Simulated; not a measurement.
# CSOH2, B3LYP: a self-consistent calculation at fixed positions

Program: an electronic-structure code (development build), plane waves with its own PAW datasets. The system is an isolated atom, molecule or cluster in a periodic box.

## Input

Lengths are in Å, energies in eV and positions fractional. Keys for the starting density, mixing and convergence are left out.

```yaml
crystal:
  lattice:
    - [11.117114, 0.0, 0.0]
    - [0.0, 11.46765, 0.0]
    - [0.0, 0.0, 11.460812]
  atoms:
    - { symbol: C, position: [0.532615932, 0.519417472, 0.507464273] }
    - { symbol: S, position: [0.584168472, 0.596879337, 0.40336119] }
    - { symbol: O, position: [0.471898666, 0.403120663, 0.503716221] }
    - { symbol: H, position: [0.562234038, 0.549270792, 0.59663881] }
    - { symbol: H, position: [0.415831528, 0.407315546, 0.547726405] }
kpoints:
  mp_grid: { grid: [1, 1, 1], shift: [0, 0, 0] }
magnetization:
  spin_polarized: false
scf:
  occupations: { method: gaussian, width: 0.1714 }
hamiltonian:
  pseudopotentials: { kind: paw }
  xc: b3lyp
basis:
  ecutwfc: 420
```

## Result

- Free energy: -1757.8377 eV per cell, -351.5675 eV per atom (its zero depends on the PAW datasets)
- Valence electrons: 18
- k-points at the start of the run: 1
- Spin: not polarised

Electrons near each atom are the smooth valence density's integral over a sphere (radii in Å: C 1.06, S 1.32, O 0.95, H 0.66). The spheres may overlap, only waves up to 11 Å⁻¹ are summed, and the values aren't ionic charges.

| Atom | Electrons |
|---|---|
| C 1 | 4.30 |
| S 2 | 5.64 |
| O 3 | 6.04 |
| H 4 | 0.83 |
| H 5 | 1.60 |

Long-wave Fourier components of the smooth valence density, as its integral over the cell times exp(-iG·r), in electrons:

| h k l | d, Å | Re | Im |
|---|---|---|---|
| 0 1 0 | 11.468 | -14.9 | 0.08 |
| 0 0 1 | 11.461 | -16.1 | -2.27 |
| 1 0 0 | 11.117 | -16.1 | 2.56 |
| 0 1 1 | 8.106 | 15.1 | 2.25 |
| 0 1 -1 | 8.106 | 11.6 | -1.06 |
| 1 1 0 | 7.982 | 10.9 | -1.70 |
| 1 -1 0 | 7.982 | 15.9 | -2.51 |
| 1 0 1 | 7.980 | 15.9 | -0.12 |
| 1 0 -1 | 7.980 | 13.1 | -3.62 |
| 1 1 1 | 6.550 | -12.4 | 0.06 |
| 1 1 -1 | 6.550 | -7.44 | 1.17 |
| 1 -1 1 | 6.550 | -13.9 | 0.54 |
| 1 -1 -1 | 6.550 | -14.6 | 4.47 |
| 0 2 0 | 5.734 | 7.72 | 0.20 |

This state isn't known to be the ground state.
